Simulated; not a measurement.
# Ca2Al4Ge4C, LDA: a self-consistent calculation at fixed positions

Program: an electronic-structure code (development build), plane waves with its own PAW datasets. The cell is a crystal's, with a point defect. It was generated, and needn't be a real material.

## Input

Lengths are in Å, energies in eV and positions fractional. Keys for the starting density, mixing and convergence are left out.

```yaml
crystal:
  lattice:
    - [6.512975, 3.515842, -0.212021]
    - [-2.273484, 3.693364, -0.081352]
    - [-0.112284, -0.226268, 7.583491]
  atoms:
    - { symbol: Ca, position: [0.010774, 0.006099, 0.004897] }
    - { symbol: Ca, position: [0.492603, 0.516405, 0.9906] }
    - { symbol: Al, position: [0.170126, 0.488856, 0.637707] }
    - { symbol: Al, position: [0.662479, 0.993132, 0.620902] }
    - { symbol: Al, position: [0.330915, 0.994468, 0.362913] }
    - { symbol: Al, position: [0.823627, 0.549001, 0.386833] }
    - { symbol: Ge, position: [0.133319, 0.498496, 0.264634] }
    - { symbol: Ge, position: [0.662574, 0.962503, 0.280377] }
    - { symbol: Ge, position: [0.336141, 0.992644, 0.717509] }
    - { symbol: Ge, position: [0.834608, 0.491216, 0.726485] }
    - { symbol: C, position: [0.560582, 0.534614, 0.617048] }
kpoints:
  mp_grid: { grid: [3, 4, 3], shift: [0.5, 0.5, 0.0] }
magnetization:
  spin_polarized: false
scf:
  occupations: { method: fermi_dirac, width: 0.0224 }
  lower_state_search: "off"
hamiltonian:
  pseudopotentials: { kind: paw }
  xc: lda
basis:
  ecutwfc: 420
```

## Result

- Free energy: -22701.2796 eV per cell, -2063.7527 eV per atom (its zero depends on the PAW datasets)
- Energy extrapolated to zero smearing: -22701.2752 eV per cell
- Valence electrons: 92
- k-points at the start of the run: 18
- Spin: not polarised

Electrons near each atom are the smooth valence density's integral over a sphere (radii in Å: Ca 1.40, Al 1.40, Ge 1.40, C 1.06). The spheres may overlap, only waves up to 11 Å⁻¹ are summed, and the values aren't ionic charges.

| Atom | Electrons |
|---|---|
| Ca 1 | 8.39 |
| Ca 2 | 8.38 |
| Al 3 | 2.00 |
| Al 4 | 2.30 |
| Al 5 | 1.95 |
| Al 6 | 2.11 |
| Ge 7 | 13.01 |
| Ge 8 | 13.10 |
| Ge 9 | 13.05 |
| Ge 10 | 13.15 |
| C 11 | 3.43 |

Long-wave Fourier components of the smooth valence density, as its integral over the cell times exp(-iG·r), in electrons:

| h k l | d, Å | Re | Im |
|---|---|---|---|
| 0 0 1 | 7.570 | 0.13 | 2.66 |
| 1 0 0 | 7.380 | -1.81 | 1.86 |
| 1 0 -1 | 5.444 | 3.09 | 1.93 |
| 1 0 1 | 5.138 | 3.48 | -7.21 |
| 0 1 0 | 4.327 | -3.25 | 4.06 |
| 1 -1 0 | 3.832 | -8.40 | 0.77 |
| 0 1 -1 | 3.823 | -1.86 | 1.51 |
| 0 0 2 | 3.785 | -28.2 | -3.89 |
| 0 1 1 | 3.694 | 2.71 | -3.02 |
| 2 0 0 | 3.690 | -3.33 | -3.72 |
| 1 1 0 | 3.642 | -11.8 | -6.04 |
| 1 0 -2 | 3.450 | -0.29 | -2.40 |
| 1 -1 1 | 3.426 | 47.2 | 2.02 |
| 1 -1 -1 | 3.412 | -18.5 | 1.04 |

This state isn't known to be the ground state.
